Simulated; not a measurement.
# NaCrS2, a composed functional: a self-consistent calculation at fixed positions

Program: an electronic-structure code (development build), plane waves with its own PAW datasets. The cell is strained, with displaced atoms. It was generated, and needn't be a real material.

## Input

Lengths are in Å, energies in eV and positions fractional. Keys for the starting density, mixing and convergence are left out.

```yaml
crystal:
  lattice:
    - [3.632273, -0.002073, -0.000516]
    - [-1.817932, 3.145981, 0.0027]
    - [-1.817672, 1.05447, 6.592957]
  atoms:
    - { symbol: Na, position: [0.504544, 0.504311, 0.507117], spin: 0.0 }
    - { symbol: Cr, position: [0.994044, 0.008923, 0.994436], spin: 3.0 }
    - { symbol: S, position: [0.2669, 0.727669, 0.79456], spin: 0.0 }
    - { symbol: S, position: [0.734062, 0.267292, 0.196627], spin: 0.0 }
kpoints:
  mp_grid: { grid: [4, 4, 2], shift: [0, 0, 0] }
magnetization:
  spin_polarized: true
scf:
  occupations: { method: methfessel_paxton, width: 0.0188 }
hamiltonian:
  pseudopotentials: { kind: paw }
  xc:
    exchange: pbe
    correlation: pbe
    exx: { coeff: 0.218, omega: 0.272 }
basis:
  ecutwfc: 420
```

## Result

The hybrid ran on the mesh above. Its free energy and density were then corrected to a 6×6×3 mesh, by adding the change that a PBE run showed between the two meshes.

- Free energy: -6672.9088 eV per cell, -1668.2272 eV per atom (its zero depends on the PAW datasets)
- Valence electrons: 35
- k-points at the start of the run: 20
- Spin: collinear
- Total spin moment of the cell: about 3.0 μB

Electrons near each atom are the smooth valence density's integral over a sphere (radii in Å: Na 1.40, Cr 1.40, S 1.32). The spheres may overlap, only waves up to 11 Å⁻¹ are summed, and the values aren't ionic charges. The spin moments are the program's own, from other spheres that don't overlap.

| Atom | Electrons | Spin moment, μB |
|---|---|---|
| Na 1 | 8.28 | 0.00 |
| Cr 2 | 13.13 | 2.91 |
| S 3 | 5.42 | -0.10 |
| S 4 | 5.39 | -0.11 |

Long-wave Fourier components of the smooth valence density, as the integral over the cell of the density times exp(-iG·r), in electrons:

| h k l | d, Å | Re | Im |
|---|---|---|---|
| 0 0 1 | 6.592 | 7.51 | 0.89 |
| 0 0 2 | 3.296 | 11.6 | -0.22 |
| 1 -1 -1 | 3.108 | 2.30 | 0.29 |
| 1 0 0 | 3.105 | 2.17 | 0.54 |
| 0 1 0 | 3.105 | 2.04 | -0.35 |
| 0 1 1 | 2.998 | 10.7 | -0.92 |
| 1 -1 0 | 2.998 | 10.7 | 0.97 |
| 1 0 -1 | 2.996 | 10.7 | 0.30 |
| 1 -1 -2 | 2.656 | 18.7 | 0.48 |
| 1 0 1 | 2.654 | 18.6 | 0.25 |
| 0 1 -1 | 2.652 | 18.5 | -0.71 |
| 0 1 2 | 2.463 | 0.40 | 0.69 |
| 1 -1 1 | 2.461 | 0.16 | 1.30 |
| 1 0 -2 | 2.461 | 0.30 | -0.52 |

This state isn't known to be the ground state. The atoms' spin moments are those before the correction to the finer mesh. A hybrid can settle in a wrong state on a partly filled d or f shell, so these values are doubtful.
